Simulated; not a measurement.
# BN2H6, r2SCAN: a self-consistent calculation at fixed positions

Program: an electronic-structure code (development build), plane waves with its own PAW datasets. The system is an isolated atom, molecule or cluster in a periodic box.

## Input

Lengths are in Å, energies in eV and positions fractional. Keys for the starting density, mixing and convergence are left out.

```yaml
crystal:
  lattice:
    - [11.729622, 0.0, 0.0]
    - [0.0, 11.729622, 0.0]
    - [0.0, 0.0, 11.729622]
  atoms:
    - { symbol: B, position: [0.5, 0.5, 0.5], spin: 1.0 }
    - { symbol: "N", position: [0.612814638, 0.5, 0.578262958] }
    - { symbol: H, position: [0.592293044, 0.5, 0.662766144] }
    - { symbol: H, position: [0.661658256, 0.429740309, 0.562777445] }
    - { symbol: H, position: [0.661658256, 0.570259691, 0.562777445] }
    - { symbol: "N", position: [0.387185362, 0.5, 0.578262958] }
    - { symbol: H, position: [0.407706956, 0.5, 0.662766144] }
    - { symbol: H, position: [0.338341744, 0.570259691, 0.562777445] }
    - { symbol: H, position: [0.338341744, 0.429740309, 0.562777445] }
kpoints:
  mp_grid: { grid: [1, 1, 1], shift: [0.0, 0.0, 0.0] }
magnetization:
  spin_polarized: true
scf:
  occupations: { method: fermi_dirac, width: 0.0211 }
hamiltonian:
  pseudopotentials: { kind: paw }
  xc: r2scan
basis:
  ecutwfc: 500
```

## Result

- Free energy: -1019.0031 eV per cell, -113.2226 eV per atom (its zero depends on the PAW datasets)
- Energy extrapolated to zero smearing: -1019.0031 eV per cell
- Valence electrons: 19
- k-points at the start of the run: 1
- Spin: collinear
- Total spin moment of the cell: about -1.0 μB

Electrons near each atom are the smooth valence density's integral over a sphere (radii in Å: B 1.15, N 1.02, H 0.66). The spheres may overlap, only waves up to 11 Å⁻¹ are summed, and the values aren't ionic charges. The spin moments are the program's own, from other spheres that don't overlap.

| Atom | Electrons | Spin moment, μB |
|---|---|---|
| B 1 | 3.03 | -0.31 |
| N 2 | 5.58 | 0.00 |
| H 3 | 0.95 | 0.00 |
| H 4 | 0.95 | -0.01 |
| H 5 | 0.95 | -0.01 |
| N 6 | 5.58 | 0.00 |
| H 7 | 0.95 | 0.00 |
| H 8 | 0.95 | -0.01 |
| H 9 | 0.95 | -0.01 |

Long-wave Fourier components of the smooth valence density, as its integral over the cell times exp(-iG·r), in electrons:

| h k l | d, Å | Re | Im |
|---|---|---|---|
| 0 0 1 | 11.730 | -15.9 | 7.23 |
| 0 1 0 | 11.730 | -17.9 | 0.00 |
| 1 0 0 | 11.730 | -14.1 | 0.00 |
| 0 1 1 | 8.294 | 15.0 | -6.93 |
| 0 1 -1 | 8.294 | 15.0 | 6.93 |
| 1 0 1 | 8.294 | 11.8 | -5.11 |
| 1 0 -1 | 8.294 | 11.8 | 5.11 |
| 1 1 0 | 8.294 | 13.4 | 0.00 |
| 1 -1 0 | 8.294 | 13.4 | 0.00 |
| 1 1 1 | 6.772 | -11.2 | 4.93 |
| 1 1 -1 | 6.772 | -11.2 | -4.93 |
| 1 -1 1 | 6.772 | -11.2 | 4.93 |
| 1 -1 -1 | 6.772 | -11.2 | -4.93 |
| 0 0 2 | 5.865 | 8.95 | -10.7 |

This state isn't known to be the ground state.
